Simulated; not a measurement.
# Cd2Rh4O7Se, r2SCAN: a self-consistent calculation at fixed positions

Program: an electronic-structure code (development build), plane waves with its own PAW datasets. The cell is a crystal's, with a point defect. It was generated, and needn't be a real material.

## Input

Lengths are in Å, energies in eV and positions fractional. Keys for the starting density, mixing and convergence are left out.

```yaml
crystal:
  lattice:
    - [-0.007211, 4.618831, 4.581311]
    - [4.597745, 0.001706, 4.572394]
    - [4.606982, 4.619151, -0.007531]
  atoms:
    - { symbol: Cd, position: [0.986849, 0.003575, 0.991612] }
    - { symbol: Cd, position: [0.252354, 0.273661, 0.234537] }
    - { symbol: Rh, position: [0.617722, 0.600941, 0.663613] }
    - { symbol: Rh, position: [0.157915, 0.599966, 0.588129] }
    - { symbol: Rh, position: [0.623519, 0.62797, 0.11793] }
    - { symbol: Rh, position: [0.613701, 0.129734, 0.623661] }
    - { symbol: O, position: [0.382561, 0.391689, 0.435465] }
    - { symbol: Se, position: [0.430852, 0.840838, 0.858515] }
    - { symbol: O, position: [0.360692, 0.39745, 0.848996] }
    - { symbol: O, position: [0.854577, 0.39632, 0.869465] }
    - { symbol: O, position: [0.79972, 0.391363, 0.385601] }
    - { symbol: O, position: [0.85468, 0.866954, 0.860838] }
    - { symbol: O, position: [0.379858, 0.859275, 0.383331] }
    - { symbol: O, position: [0.858336, 0.848606, 0.412749] }
kpoints:
  mp_grid: { grid: [4, 4, 4], shift: [0.0, 0.5, 0.5] }
magnetization:
  spin_polarized: false
scf:
  occupations: { method: fermi_dirac }
  lower_state_search: "off"
hamiltonian:
  pseudopotentials: { kind: paw }
  xc: r2scan
total_charge: 1
basis:
  ecutwfc: 500
```

## Result

- Free energy: -51654.8014 eV per cell, -3689.6287 eV per atom (its zero depends on the PAW datasets)
- Energy extrapolated to zero smearing: -51654.6993 eV per cell
- Valence electrons: 165
- k-points at the start of the run: 32
- Spin: not polarised

Electrons near each atom are the smooth valence density's integral over a sphere (radii in Å: Cd 1.40, Rh 1.40, O 0.95, Se 1.40). The spheres may overlap, only waves up to 11 Å⁻¹ are summed, and the values aren't ionic charges.

| Atom | Electrons |
|---|---|
| Cd 1 | 18.90 |
| Cd 2 | 18.61 |
| Rh 3 | 16.54 |
| Rh 4 | 16.53 |
| Rh 5 | 16.40 |
| Rh 6 | 16.43 |
| O 7 | 5.86 |
| Se 8 | 16.56 |
| O 9 | 5.60 |
| O 10 | 5.60 |
| O 11 | 5.61 |
| O 12 | 5.55 |
| O 13 | 5.50 |
| O 14 | 5.52 |

Long-wave Fourier components of the smooth valence density, as its integral over the cell times exp(-iG·r), in electrons:

| h k l | d, Å | Re | Im |
|---|---|---|---|
| 0 0 1 | 5.320 | 1.01 | 15.1 |
| 1 0 0 | 5.319 | -19.2 | 2.08 |
| 1 1 1 | 5.308 | 2.25 | -14.5 |
| 0 1 0 | 5.306 | -7.86 | 10.4 |
| 1 0 1 | 4.618 | -2.65 | -6.65 |
| 0 1 1 | 4.606 | 1.71 | 9.12 |
| 1 1 0 | 4.581 | 1.97 | -4.12 |
| 1 1 2 | 3.262 | 36.5 | 14.0 |
| 1 -1 0 | 3.260 | 24.5 | 9.86 |
| 1 0 -1 | 3.254 | 23.7 | 11.7 |
| 2 1 1 | 3.253 | 24.0 | 7.84 |
| 0 1 -1 | 3.252 | 34.1 | 2.00 |
| 1 2 1 | 3.242 | 34.7 | 5.84 |
| 1 0 2 | 2.783 | 27.1 | 17.7 |

This state isn't known to be the ground state.
